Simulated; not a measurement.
# Bi2Pd2, r2SCAN: a self-consistent calculation at fixed positions

Program: an electronic-structure code (development build), plane waves with its own PAW datasets. The cell matches entry 9004224 of the Crystallography Open Database, at 0.981 times its volume per atom.

## Input

Lengths are in Å, energies in eV and positions fractional. Keys for the starting density, mixing and convergence are left out.

```yaml
crystal:
  lattice:
    - [4.20304704, 0.0, 0.0]
    - [-2.10152352, 3.63994804, 0.0]
    - [0.0, 0.0, 5.65374413]
  atoms:
    - { symbol: Bi, position: [0.33333, 0.66667, 0.25] }
    - { symbol: Bi, position: [0.66666, 0.33333, 0.75] }
    - { symbol: Pd, position: [0.0, 0.0, 0.0] }
    - { symbol: Pd, position: [0.0, 0.0, 0.5] }
kpoints:
  mp_grid: { grid: [5, 5, 3], shift: [0.0, 0.0, 0.0] }
magnetization:
  spin_polarized: false
scf:
  occupations: { method: methfessel_paxton, width: 0.03 }
  lower_state_search: "off"
hamiltonian:
  pseudopotentials: { kind: paw }
  xc: r2scan
basis:
  ecutwfc: 500
```

## Result

- Free energy: -38794.6343 eV per cell, -9698.6586 eV per atom (its zero depends on the PAW datasets)
- Energy extrapolated to zero smearing: -38794.6341 eV per cell
- Valence electrons: 66
- k-points at the start of the run: 10
- Spin: not polarised

Electrons near each atom are the smooth valence density's integral over a sphere (radii in Å: Bi 1.40, Pd 1.40). The spheres may overlap, only waves up to 11 Å⁻¹ are summed, and the values aren't ionic charges.

| Atom | Electrons |
|---|---|
| Bi 1 | 12.89 |
| Bi 2 | 12.89 |
| Pd 3 | 17.45 |
| Pd 4 | 17.45 |

Long-wave Fourier components of the smooth valence density, as its integral over the cell times exp(-iG·r), in electrons:

| h k l | d, Å | Re | Im |
|---|---|---|---|
| 0 1 0 | 3.640 | 17.2 | 0.00 |
| 1 0 0 | 3.640 | 17.2 | 0.00 |
| 1 -1 0 | 3.640 | 17.2 | 0.00 |
| 0 1 1 | 3.061 | 13.9 | 0.00 |
| 0 1 -1 | 3.061 | -13.9 | 0.00 |
| 1 0 1 | 3.061 | -13.9 | 0.00 |
| 1 0 -1 | 3.061 | 13.9 | 0.00 |
| 1 -1 1 | 3.061 | 13.9 | 0.00 |
| 1 -1 -1 | 3.061 | -13.9 | 0.00 |
| 0 0 2 | 2.827 | 7.52 | 0.00 |
| 0 1 2 | 2.233 | 22.6 | 0.00 |
| 0 1 -2 | 2.233 | 22.6 | 0.00 |
| 1 0 2 | 2.233 | 22.6 | 0.00 |
| 1 0 -2 | 2.233 | 22.6 | 0.00 |

This state isn't known to be the ground state.
